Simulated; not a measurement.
# Mn4O8SrRu, PBE +U: a self-consistent calculation at fixed positions

Program: an electronic-structure code (development build), plane waves with its own PAW datasets. The cell is a known structure type with other elements put in, at an estimated volume. It was generated, and needn't be a real material.

## Input

Lengths are in Å, energies in eV and positions fractional. Keys for the starting density, mixing and convergence are left out.

```yaml
crystal:
  lattice:
    - [2.63582898, 4.56538535, 0.0]
    - [-2.63582898, 4.56538535, 0.0]
    - [0.0, 0.0, 7.82327212]
  atoms:
    - { symbol: Mn, position: [0.3333, 0.3334, 0.2293] }
    - { symbol: Mn, position: [0.3333, 0.3334, 0.7707] }
    - { symbol: Mn, position: [0.6667, 0.6666, 0.7707] }
    - { symbol: Mn, position: [0.6667, 0.6666, 0.2293] }
    - { symbol: O, position: [0.347, 0.653, 0.296] }
    - { symbol: O, position: [0.0, 0.347, 0.296] }
    - { symbol: O, position: [0.653, 0.0, 0.296] }
    - { symbol: O, position: [0.0, 0.653, 0.704] }
    - { symbol: O, position: [0.653, 0.347, 0.704] }
    - { symbol: O, position: [0.347, 0.0, 0.704] }
    - { symbol: O, position: [0.3333, 0.3334, 0.0] }
    - { symbol: O, position: [0.6667, 0.6666, 0.0] }
    - { symbol: Sr, position: [0.0, 0.0, 0.5] }
    - { symbol: Ru, position: [0.0, 0.0, 0.0] }
kpoints:
  mp_grid: { grid: [4, 4, 3], shift: [0.0, 0.0, 0.5] }
magnetization:
  spin_polarized: true
scf:
  occupations: { method: fermi_dirac }
hamiltonian:
  pseudopotentials: { kind: paw }
  xc: pbe
  hubbard:
    projectors: all-electron-ortho-atomic
    sites: [{ species: Mn, l: d, u_eff: 2.75 }]
basis:
  ecutwfc: 420
```

## Result

- Free energy: -29547.9626 eV per cell, -2110.5688 eV per atom (its zero depends on the PAW datasets)
- Energy extrapolated to zero smearing: -29547.8622 eV per cell
- Valence electrons: 134
- k-points at the start of the run: 17
- Spin: collinear
- Total spin moment of the cell: about 12.0 μB

Electrons near each atom are the smooth valence density's integral over a sphere (radii in Å: Mn 1.40, O 0.95, Sr 1.40, Ru 1.40). The spheres may overlap, only waves up to 11 Å⁻¹ are summed, and the values aren't ionic charges. The spin moments are the program's own, from other spheres that don't overlap.

| Atom | Electrons | Spin moment, μB |
|---|---|---|
| Mn 1 | 15.97 | 3.03 |
| Mn 2 | 15.97 | 3.03 |
| Mn 3 | 15.97 | 3.03 |
| Mn 4 | 15.97 | 3.03 |
| O 5 | 5.78 | -0.01 |
| O 6 | 5.78 | -0.01 |
| O 7 | 5.78 | -0.01 |
| O 8 | 5.78 | -0.01 |
| O 9 | 5.78 | -0.01 |
| O 10 | 5.78 | -0.01 |
| O 11 | 5.72 | -0.05 |
| O 12 | 5.72 | -0.05 |
| Sr 13 | 8.19 | 0.01 |
| Ru 14 | 14.34 | -2.75 |

Long-wave Fourier components of the smooth valence density, as its integral over the cell times exp(-iG·r), in electrons:

| h k l | d, Å | Re | Im |
|---|---|---|---|
| 0 0 1 | 7.823 | 15.0 | 0.00 |
| 0 1 0 | 4.565 | -12.3 | 0.00 |
| 1 0 0 | 4.565 | -12.2 | 0.00 |
| 1 1 0 | 4.565 | -12.2 | 0.00 |
| 0 1 1 | 3.943 | -2.27 | 0.00 |
| 0 1 -1 | 3.943 | -2.27 | 0.00 |
| 1 0 1 | 3.943 | -2.26 | 0.00 |
| 1 0 -1 | 3.943 | -2.26 | 0.00 |
| 1 1 1 | 3.943 | -2.26 | 0.00 |
| 1 1 -1 | 3.943 | -2.26 | 0.00 |
| 0 0 2 | 3.912 | -42.9 | 0.00 |
| 0 1 2 | 2.970 | 30.5 | 0.00 |
| 0 1 -2 | 2.970 | 30.5 | 0.00 |
| 1 0 2 | 2.970 | 30.4 | 0.00 |

This state isn't known to be the ground state.
